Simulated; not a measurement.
# Dy2Ge6, PBE: a self-consistent calculation at fixed positions

Program: an electronic-structure code (development build), plane waves with its own PAW datasets. The cell is disordered. It was generated, and needn't be a real material.

## Input

Lengths are in Å, energies in eV and positions fractional. Keys for the starting density, mixing and convergence are left out.

```yaml
crystal:
  lattice:
    - [6.223319, 0.528658, -1.508491]
    - [-0.150105, 5.396024, -1.015824]
    - [-0.10834, 0.669931, 5.304146]
  atoms:
    - { symbol: Dy, position: [0.330861, 0.303183, 0.393483] }
    - { symbol: Dy, position: [0.778295, 0.321437, 0.134085] }
    - { symbol: Ge, position: [0.350829, 0.789177, 0.201715] }
    - { symbol: Ge, position: [0.132068, 0.876442, 0.552731] }
    - { symbol: Ge, position: [0.495209, 0.696216, 0.798002] }
    - { symbol: Ge, position: [0.113656, 0.472201, 0.813449] }
    - { symbol: Ge, position: [0.884858, 0.801796, 0.996449] }
    - { symbol: Ge, position: [0.772988, 0.071627, 0.61167] }
kpoints:
  mp_grid: { grid: [3, 4, 4], shift: [0.0, 0.0, 0.5] }
magnetization:
  spin_polarized: false
scf:
  occupations: { method: fermi_dirac }
  lower_state_search: "off"
hamiltonian:
  pseudopotentials: { kind: paw }
  xc: pbe
basis:
  ecutwfc: 420
```

## Result

- Free energy: -46973.9798 eV per cell, -5871.7475 eV per atom (its zero depends on the PAW datasets)
- Energy extrapolated to zero smearing: -46973.2095 eV per cell
- Valence electrons: 124
- k-points at the start of the run: 24
- Spin: not polarised

Electrons near each atom are the smooth valence density's integral over a sphere (radii in Å: Dy 1.40, Ge 1.40). The spheres may overlap, only waves up to 11 Å⁻¹ are summed, and the values aren't ionic charges.

| Atom | Electrons |
|---|---|
| Dy 1 | 17.95 |
| Dy 2 | 17.93 |
| Ge 3 | 12.91 |
| Ge 4 | 12.96 |
| Ge 5 | 12.98 |
| Ge 6 | 12.87 |
| Ge 7 | 13.04 |
| Ge 8 | 12.95 |

Long-wave Fourier components of the smooth valence density, as its integral over the cell times exp(-iG·r), in electrons:

| h k l | d, Å | Re | Im |
|---|---|---|---|
| 1 0 0 | 6.211 | 3.78 | -5.36 |
| 0 1 0 | 5.463 | -2.32 | 4.98 |
| 0 0 1 | 5.185 | 1.32 | 0.46 |
| 1 0 -1 | 4.548 | 9.32 | 12.3 |
| 1 1 0 | 4.289 | 17.2 | 8.24 |
| 1 -1 0 | 3.937 | -7.63 | 10.8 |
| 0 1 -1 | 3.833 | -0.29 | 13.6 |
| 0 1 1 | 3.692 | -31.6 | 14.7 |
| 1 1 -1 | 3.672 | 4.73 | -6.97 |
| 1 0 1 | 3.583 | 2.11 | 29.2 |
| 1 -1 -1 | 3.341 | 7.92 | -1.97 |
| 2 0 0 | 3.106 | -20.0 | 18.7 |
| 1 1 1 | 3.029 | -11.9 | -18.4 |
| 2 0 -1 | 2.997 | -19.3 | -9.68 |

This state isn't known to be the ground state.
